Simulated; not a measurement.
# Sr2Cd2Si2Se8, r2SCAN: a self-consistent calculation at fixed positions

Program: an electronic-structure code (development build), plane waves with its own PAW datasets. The cell is a known structure type with other elements put in, then strained and with its atoms displaced. It was generated, and needn't be a real material.

## Input

Lengths are in Å, energies in eV and positions fractional. Keys for the starting density, mixing and convergence are left out.

```yaml
crystal:
  lattice:
    - [-10.907373, -0.116489, -0.134485]
    - [-0.015868, -5.384352, 3.363483]
    - [0.099183, 5.422356, 3.42407]
  atoms:
    - { symbol: Sr, position: [0.996971, 0.998569, 0.002015] }
    - { symbol: Sr, position: [0.499266, 0.004429, 0.003293] }
    - { symbol: Cd, position: [0.24998, 0.605421, 0.266811] }
    - { symbol: Cd, position: [0.744434, 0.276648, 0.607329] }
    - { symbol: Si, position: [0.252071, 0.270999, 0.70664] }
    - { symbol: Si, position: [0.747256, 0.710954, 0.271732] }
    - { symbol: Se, position: [0.585202, 0.922793, 0.472229] }
    - { symbol: Se, position: [0.419533, 0.467973, 0.911737] }
    - { symbol: Se, position: [0.912681, 0.913273, 0.464982] }
    - { symbol: Se, position: [0.084863, 0.459213, 0.912165] }
    - { symbol: Se, position: [0.246193, 0.909956, 0.700496] }
    - { symbol: Se, position: [0.754908, 0.707868, 0.915422] }
    - { symbol: Se, position: [0.252941, 0.192799, 0.325471] }
    - { symbol: Se, position: [0.750817, 0.335295, 0.201839] }
kpoints:
  mp_grid: { grid: [2, 3, 3], shift: [0.5, 0.0, 0.5] }
magnetization:
  spin_polarized: false
scf:
  occupations: { method: fermi_dirac }
  lower_state_search: "off"
hamiltonian:
  pseudopotentials: { kind: paw }
  xc: r2scan
basis:
  ecutwfc: 500
```

## Result

- Free energy: -68765.7015 eV per cell, -4911.8358 eV per atom (its zero depends on the PAW datasets)
- Energy extrapolated to zero smearing: -68765.7015 eV per cell
- Valence electrons: 196
- k-points at the start of the run: 9
- Spin: not polarised

Electrons near each atom are the smooth valence density's integral over a sphere (radii in Å: Sr 1.40, Cd 1.40, Si 1.40, Se 1.40). The spheres may overlap, only waves up to 11 Å⁻¹ are summed, and the values aren't ionic charges.

| Atom | Electrons |
|---|---|
| Sr 1 | 7.91 |
| Sr 2 | 7.91 |
| Cd 3 | 18.62 |
| Cd 4 | 18.67 |
| Si 5 | 3.71 |
| Si 6 | 3.80 |
| Se 7 | 15.13 |
| Se 8 | 15.14 |
| Se 9 | 15.16 |
| Se 10 | 15.12 |
| Se 11 | 15.17 |
| Se 12 | 15.20 |
| Se 13 | 15.13 |
| Se 14 | 15.17 |

Long-wave Fourier components of the smooth valence density, as its integral over the cell times exp(-iG·r), in electrons:

| h k l | d, Å | Re | Im |
|---|---|---|---|
| 1 0 0 | 10.903 | -0.45 | 0.72 |
| 0 0 1 | 5.775 | 0.42 | -2.92 |
| 0 1 0 | 5.719 | 0.41 | -3.31 |
| 2 0 0 | 5.452 | -54.0 | -0.23 |
| 0 1 -1 | 5.402 | -34.9 | 0.67 |
| 1 0 -1 | 5.172 | 6.67 | -9.97 |
| 1 -1 0 | 5.084 | -5.31 | 7.41 |
| 1 1 0 | 5.045 | 5.45 | 10.6 |
| 1 0 1 | 5.037 | -4.85 | -10.4 |
| 1 1 -1 | 4.882 | -24.1 | -0.94 |
| 1 -1 1 | 4.800 | 25.0 | 1.68 |
| 2 0 -1 | 4.029 | 19.0 | -13.7 |
| 2 -1 0 | 3.965 | 22.2 | -12.5 |
| 2 1 0 | 3.927 | 17.6 | 12.2 |

This state isn't known to be the ground state.
